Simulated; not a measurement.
# Co6Yb2B4, r2SCAN +U: a self-consistent calculation at fixed positions

Program: an electronic-structure code (development build), plane waves with its own PAW datasets. The cell is strained, with displaced atoms. It was generated, and needn't be a real material.

## Input

Lengths are in Å, energies in eV and positions fractional. Keys for the starting density, mixing and convergence are left out.

```yaml
crystal:
  lattice:
    - [4.993348, 0.002612, -0.007299]
    - [-2.494412, 4.332247, 0.00497]
    - [-0.008844, 0.001847, 6.12348]
  atoms:
    - { symbol: Co, position: [0.495211, 0.000959, 0.243153] }
    - { symbol: Co, position: [0.488122, 0.012746, 0.738477] }
    - { symbol: Co, position: [0.502114, 0.4921, 0.251617] }
    - { symbol: Co, position: [0.51484, 0.504544, 0.774153] }
    - { symbol: Co, position: [0.016749, 0.504404, 0.245422] }
    - { symbol: Co, position: [0.008238, 0.505728, 0.759532] }
    - { symbol: Yb, position: [0.012691, 0.019786, 0.001214] }
    - { symbol: Yb, position: [0.997889, 0.01298, 0.50967] }
    - { symbol: B, position: [0.329903, 0.683026, 0.022176] }
    - { symbol: B, position: [0.3542, 0.676447, 0.51887] }
    - { symbol: B, position: [0.669531, 0.323382, 0.001585] }
    - { symbol: B, position: [0.664034, 0.343727, 0.491588] }
kpoints:
  mp_grid: { grid: [4, 4, 3], shift: [0.5, 0.0, 0.5] }
magnetization:
  spin_polarized: false
scf:
  occupations: { method: methfessel_paxton, width: 0.0166 }
hamiltonian:
  pseudopotentials: { kind: paw }
  xc: r2scan
  hubbard:
    projectors: all-electron-ortho-atomic
    sites: [{ species: Yb, l: f, u_eff: 6.01 }]
basis:
  ecutwfc: 500
```

## Result

- Free energy: -59028.3174 eV per cell, -4919.0265 eV per atom (its zero depends on the PAW datasets)
- Energy extrapolated to zero smearing: -59028.3173 eV per cell
- Valence electrons: 162
- k-points at the start of the run: 24
- Spin: not polarised

Electrons near each atom are the smooth valence density's integral over a sphere (radii in Å: Co 1.39, Yb 1.40, B 1.15). The spheres may overlap, only waves up to 11 Å⁻¹ are summed, and the values aren't ionic charges.

| Atom | Electrons |
|---|---|
| Co 1 | 17.45 |
| Co 2 | 17.36 |
| Co 3 | 17.36 |
| Co 4 | 17.31 |
| Co 5 | 17.37 |
| Co 6 | 17.27 |
| Yb 7 | 22.29 |
| Yb 8 | 22.26 |
| B 9 | 3.12 |
| B 10 | 2.91 |
| B 11 | 3.04 |
| B 12 | 2.92 |

Eigenvalues of the Hubbard occupation matrices (for one spin):

- Yb 7 4f: 0.98 0.98 0.99 0.99 0.99 0.99 0.99
- Yb 8 4f: 0.98 0.98 0.99 0.99 0.99 0.99 0.99

Long-wave Fourier components of the smooth valence density, as its integral over the cell times exp(-iG·r), in electrons:

| h k l | d, Å | Re | Im |
|---|---|---|---|
| 0 0 1 | 6.123 | 3.19 | 0.70 |
| 0 1 0 | 4.334 | 6.06 | -4.52 |
| 1 0 0 | 4.329 | 5.74 | -3.45 |
| 1 -1 0 | 4.325 | 5.96 | -0.61 |
| 0 1 1 | 3.538 | -3.48 | 0.45 |
| 1 0 -1 | 3.538 | 1.13 | -2.95 |
| 1 -1 -1 | 3.537 | -1.62 | -1.95 |
| 0 1 -1 | 3.536 | -3.19 | -1.80 |
| 1 0 1 | 3.531 | -1.25 | -0.31 |
| 1 -1 1 | 3.528 | 2.94 | 0.17 |
| 0 0 2 | 3.062 | -36.7 | -1.03 |
| 1 0 -2 | 2.502 | 50.3 | 3.00 |
| 1 -1 -2 | 2.502 | 49.3 | 0.60 |
| 1 1 0 | 2.502 | 9.86 | -2.85 |

This state isn't known to be the ground state.
